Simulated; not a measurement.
# RuLuBa2O6, PBE +U: a self-consistent calculation at fixed positions

Program: an electronic-structure code (development build), plane waves with its own PAW datasets. The cell is a known structure type with other elements put in, at an estimated volume. It was generated, and needn't be a real material.

## Input

Lengths are in Å, energies in eV and positions fractional. Keys for the starting density, mixing and convergence are left out.

```yaml
crystal:
  lattice:
    - [0.0, 4.1955923, 4.1955923]
    - [4.1955923, 0.0, 4.1955923]
    - [4.1955923, 4.1955923, 0.0]
  atoms:
    - { symbol: Ru, position: [0.0, 0.0, 0.0], spin: 3.0 }
    - { symbol: Lu, position: [0.5, 0.5, 0.5] }
    - { symbol: Ba, position: [0.25, 0.25, 0.25] }
    - { symbol: Ba, position: [0.75, 0.75, 0.75] }
    - { symbol: O, position: [0.762179907, 0.237820093, 0.237820093] }
    - { symbol: O, position: [0.237820093, 0.762179907, 0.762179907] }
    - { symbol: O, position: [0.237820093, 0.762179907, 0.237820093] }
    - { symbol: O, position: [0.762179907, 0.237820093, 0.762179907] }
    - { symbol: O, position: [0.237820093, 0.237820093, 0.762179907] }
    - { symbol: O, position: [0.762179907, 0.762179907, 0.237820093] }
kpoints:
  mp_grid: { grid: [4, 4, 4], shift: [0.0, 0.0, 0.0] }
magnetization:
  spin_polarized: true
scf:
  occupations: { method: fermi_dirac }
hamiltonian:
  pseudopotentials: { kind: paw }
  xc: pbe
  hubbard:
    projectors: all-electron-ortho-atomic
    sites: [{ species: Ru, l: d, u_eff: 3.43 }]
basis:
  ecutwfc: 420
```

## Result

- Free energy: -35921.4717 eV per cell, -3592.1472 eV per atom (its zero depends on the PAW datasets)
- Energy extrapolated to zero smearing: -35921.4704 eV per cell
- Valence electrons: 97
- k-points at the start of the run: 8
- Spin: collinear
- Total spin moment of the cell: about 3.0 μB

Electrons near each atom are the smooth valence density's integral over a sphere (radii in Å: Ru 1.40, Lu 1.40, Ba 1.40, O 0.95). The spheres may overlap, only waves up to 11 Å⁻¹ are summed, and the values aren't ionic charges. The spin moments are the program's own, from other spheres that don't overlap.

| Atom | Electrons | Spin moment, μB |
|---|---|---|
| Ru 1 | 15.51 | 1.61 |
| Lu 2 | 23.20 | 0.01 |
| Ba 3 | 7.36 | 0.01 |
| Ba 4 | 7.36 | 0.01 |
| O 5 | 5.67 | 0.11 |
| O 6 | 5.67 | 0.11 |
| O 7 | 5.67 | 0.11 |
| O 8 | 5.67 | 0.11 |
| O 9 | 5.67 | 0.11 |
| O 10 | 5.67 | 0.11 |

Eigenvalues of the Hubbard occupation matrices (spin up; spin down):

- Ru 1 4d: 0.52 0.52 0.99 0.99 0.99; 0.37 0.37 0.37 0.45 0.45

Long-wave Fourier components of the smooth valence density, as its integral over the cell times exp(-iG·r), in electrons:

| h k l | d, Å | Re | Im |
|---|---|---|---|
| 0 0 1 | 4.845 | -5.90 | 0.00 |
| 0 1 0 | 4.845 | -5.90 | 0.00 |
| 1 0 0 | 4.845 | -5.90 | 0.00 |
| 1 1 1 | 4.845 | -5.90 | 0.00 |
| 0 1 1 | 4.196 | 31.5 | 0.00 |
| 1 0 1 | 4.196 | 31.5 | 0.00 |
| 1 1 0 | 4.196 | 31.5 | 0.00 |
| 0 1 -1 | 2.967 | 24.3 | 0.00 |
| 1 0 -1 | 2.967 | 24.3 | 0.00 |
| 1 1 2 | 2.967 | 24.3 | 0.00 |
| 1 -1 0 | 2.967 | 24.3 | 0.00 |
| 1 2 1 | 2.967 | 24.3 | 0.00 |
| 2 1 1 | 2.967 | 24.3 | 0.00 |
| 0 1 2 | 2.530 | -8.13 | 0.00 |

This state isn't known to be the ground state.
